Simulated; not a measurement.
# Zn2Pd2, PBE with spin-orbit coupling: a self-consistent calculation at fixed positions

Program: an electronic-structure code (development build), plane waves with its own PAW datasets. The cell is strained, with displaced atoms. It was generated, and needn't be a real material.

## Input

Lengths are in Å, energies in eV and positions fractional. Keys for the starting density, mixing and convergence are left out.

```yaml
crystal:
  lattice:
    - [4.026724, -0.011315, 0.046529]
    - [-0.011315, 4.068831, 0.009484]
    - [0.037972, 0.00774, 3.264105]
  atoms:
    - { symbol: Zn, position: [0.001059, 0.490985, 0.49512] }
    - { symbol: Zn, position: [0.507342, 0.007547, 0.518557] }
    - { symbol: Pd, position: [0.018391, 0.98486, 0.004951] }
    - { symbol: Pd, position: [0.501946, 0.498929, 0.999067] }
kpoints:
  mp_grid: { grid: [5, 5, 6], shift: [0.0, 0.0, 0.5] }
magnetization:
  noncollinear: true
  spin_orbit: true
scf:
  occupations: { method: fermi_dirac }
hamiltonian:
  pseudopotentials: { kind: paw_fr }
  xc: pbe
basis:
  ecutwfc: 420
```

## Result

- Free energy: -20590.0277 eV per cell, -5147.5069 eV per atom (its zero depends on the PAW datasets)
- Energy extrapolated to zero smearing: -20590.0077 eV per cell
- Valence electrons: 60
- k-points at the start of the run: 75
- Spin: spinor wavefunctions, with every site's spin moment under 0.01 μB

Electrons near each atom are the smooth valence density's integral over a sphere (radii in Å: Zn 1.40, Pd 1.40). The spheres may overlap, only waves up to 11 Å⁻¹ are summed, and the values aren't ionic charges.

| Atom | Electrons |
|---|---|
| Zn 1 | 11.59 |
| Zn 2 | 11.60 |
| Pd 3 | 17.56 |
| Pd 4 | 17.56 |

Long-wave Fourier components of the smooth valence density, as its integral over the cell times exp(-iG·r), in electrons:

| h k l | d, Å | Re | Im |
|---|---|---|---|
| 0 1 0 | 4.069 | -0.06 | 0.23 |
| 1 0 0 | 4.026 | -0.08 | -1.06 |
| 0 0 1 | 3.263 | 7.24 | 0.45 |
| 1 -1 0 | 2.870 | 5.78 | -2.06 |
| 1 1 0 | 2.854 | 6.00 | 0.07 |
| 1 0 1 | 2.564 | -0.21 | -2.84 |
| 0 1 1 | 2.552 | 0.05 | 2.43 |
| 0 1 -1 | 2.540 | -0.06 | 0.91 |
| 1 0 -1 | 2.507 | -0.05 | 0.17 |
| 1 1 1 | 2.170 | 29.9 | -1.29 |
| 1 -1 1 | 2.169 | 29.8 | -3.09 |
| 1 -1 -1 | 2.141 | 29.5 | -1.49 |
| 1 1 -1 | 2.127 | 29.5 | 0.28 |
| 0 2 0 | 2.034 | 27.9 | 1.65 |

This state isn't known to be the ground state.
